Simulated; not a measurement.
# Li, BLYP: a self-consistent calculation at fixed positions

Program: an electronic-structure code (development build), plane waves with its own PAW datasets. The system is an isolated atom, molecule or cluster in a periodic box.

## Input

Lengths are in Å, energies in eV and positions fractional. Keys for the starting density, mixing and convergence are left out.

```yaml
crystal:
  lattice:
    - [9.949378, 0.0, 0.0]
    - [0.0, 9.032395, 0.0]
    - [0.0, 0.0, 9.782721]
  atoms:
    - { symbol: Li, position: [0.896287, 0.504841, 0.023356] }
kpoints:
  mp_grid: { grid: [1, 1, 1], shift: [0.0, 0.0, 0.0] }
magnetization:
  spin_polarized: false
scf:
  occupations: { method: fermi_dirac, width: 0.0112 }
  lower_state_search: "off"
hamiltonian:
  pseudopotentials: { kind: paw }
  xc: blyp
basis:
  ecutwfc: 420
```

## Result

- Free energy: -203.4792 eV per cell, -203.4792 eV per atom (its zero depends on the PAW datasets)
- Energy extrapolated to zero smearing: -203.4715 eV per cell
- Valence electrons: 3
- k-points at the start of the run: 1
- Spin: not polarised

Electrons near each atom are the smooth valence density's integral over a sphere (radii in Å: Li 1.40). The spheres may overlap, only waves up to 11 Å⁻¹ are summed, and the values aren't ionic charges.

| Atom | Electrons |
|---|---|
| Li 1 | 2.21 |

Long-wave Fourier components of the smooth valence density, as its integral over the cell times exp(-iG·r), in electrons:

| h k l | d, Å | Re | Im |
|---|---|---|---|
| 1 0 0 | 9.949 | 2.13 | 1.63 |
| 0 0 1 | 9.783 | 2.64 | -0.39 |
| 0 1 0 | 9.032 | -2.62 | 0.08 |
| 1 0 1 | 6.976 | 2.15 | 1.19 |
| 1 0 -1 | 6.976 | 1.71 | 1.76 |
| 1 1 0 | 6.688 | -1.97 | -1.41 |
| 1 -1 0 | 6.688 | -1.88 | -1.52 |
| 0 1 1 | 6.636 | -2.38 | 0.42 |
| 0 1 -1 | 6.636 | -2.40 | -0.28 |
| 1 1 1 | 5.521 | -2.02 | -1.04 |
| 1 1 -1 | 5.521 | -1.63 | -1.57 |
| 1 -1 1 | 5.521 | -1.95 | -1.16 |
| 1 -1 -1 | 5.521 | -1.53 | -1.67 |
| 2 0 0 | 4.975 | 0.58 | 2.11 |

This state isn't known to be the ground state.
